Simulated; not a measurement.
# In7Pt2Yb2Os, PBE: a self-consistent calculation at fixed positions

Program: an electronic-structure code (development build), plane waves with its own PAW datasets. The cell is a crystal's, with a point defect. It was generated, and needn't be a real material.

## Input

Lengths are in Å, energies in eV and positions fractional. Keys for the starting density, mixing and convergence are left out.

```yaml
crystal:
  lattice:
    - [4.353219, -0.001428, -0.006697]
    - [2.179268, -8.212194, 0.033136]
    - [0.011325, 0.033138, -7.467893]
  atoms:
    - { symbol: In, position: [0.490732, 0.007438, 0.983457] }
    - { symbol: In, position: [0.525902, 0.966323, 0.494866] }
    - { symbol: Pt, position: [0.766586, 0.483888, 0.748282] }
    - { symbol: Pt, position: [0.22673, 0.533381, 0.265274] }
    - { symbol: In, position: [0.255903, 0.36854, 0.976301] }
    - { symbol: In, position: [0.660395, 0.644906, 0.461128] }
    - { symbol: In, position: [0.650255, 0.641083, 0.039907] }
    - { symbol: In, position: [0.305743, 0.354608, 0.577856] }
    - { symbol: Yb, position: [0.123786, 0.741713, 0.742007] }
    - { symbol: Yb, position: [0.944577, 0.256862, 0.23566] }
    - { symbol: Os, position: [0.02755, 0.136157, 0.757113] }
    - { symbol: In, position: [0.031121, 0.873578, 0.220789] }
kpoints:
  mp_grid: { grid: [4, 3, 3], shift: [0.0, 0.5, 0.5] }
magnetization:
  spin_polarized: false
scf:
  occupations: { method: fermi_dirac }
  lower_state_search: "off"
hamiltonian:
  pseudopotentials: { kind: paw }
  xc: pbe
basis:
  ecutwfc: 420
```

## Result

- Free energy: -103206.4897 eV per cell, -8600.5408 eV per atom (its zero depends on the PAW datasets)
- Energy extrapolated to zero smearing: -103206.3049 eV per cell
- Valence electrons: 191
- k-points at the start of the run: 19
- Spin: not polarised

Electrons near each atom are the smooth valence density's integral over a sphere (radii in Å: In 1.40, Pt 1.40, Yb 1.40, Os 1.40). The spheres may overlap, only waves up to 11 Å⁻¹ are summed, and the values aren't ionic charges.

| Atom | Electrons |
|---|---|
| In 1 | 11.53 |
| In 2 | 11.49 |
| Pt 3 | 17.23 |
| Pt 4 | 17.12 |
| In 5 | 11.73 |
| In 6 | 11.76 |
| In 7 | 11.66 |
| In 8 | 11.60 |
| Yb 9 | 22.05 |
| Yb 10 | 22.08 |
| Os 11 | 14.54 |
| In 12 | 11.51 |

Long-wave Fourier components of the smooth valence density, as its integral over the cell times exp(-iG·r), in electrons:

| h k l | d, Å | Re | Im |
|---|---|---|---|
| 0 1 0 | 8.211 | -23.8 | 1.51 |
| 0 0 1 | 7.468 | 3.06 | 5.53 |
| 0 1 -1 | 5.549 | 11.8 | -6.36 |
| 0 1 1 | 5.500 | -7.90 | -4.74 |
| 1 1 0 | 4.209 | -3.40 | -12.9 |
| 1 0 0 | 4.207 | 23.0 | -12.6 |
| 0 2 0 | 4.106 | -3.23 | -2.23 |
| 0 0 2 | 3.734 | -34.4 | -7.70 |
| 1 0 1 | 3.674 | 7.38 | -3.95 |
| 1 1 1 | 3.667 | 0.32 | -1.46 |
| 1 1 -1 | 3.665 | -0.13 | -4.91 |
| 1 0 -1 | 3.657 | 1.85 | 0.38 |
| 0 2 -1 | 3.611 | -5.65 | -1.48 |
| 0 2 1 | 3.584 | 6.17 | -1.55 |

This state isn't known to be the ground state.
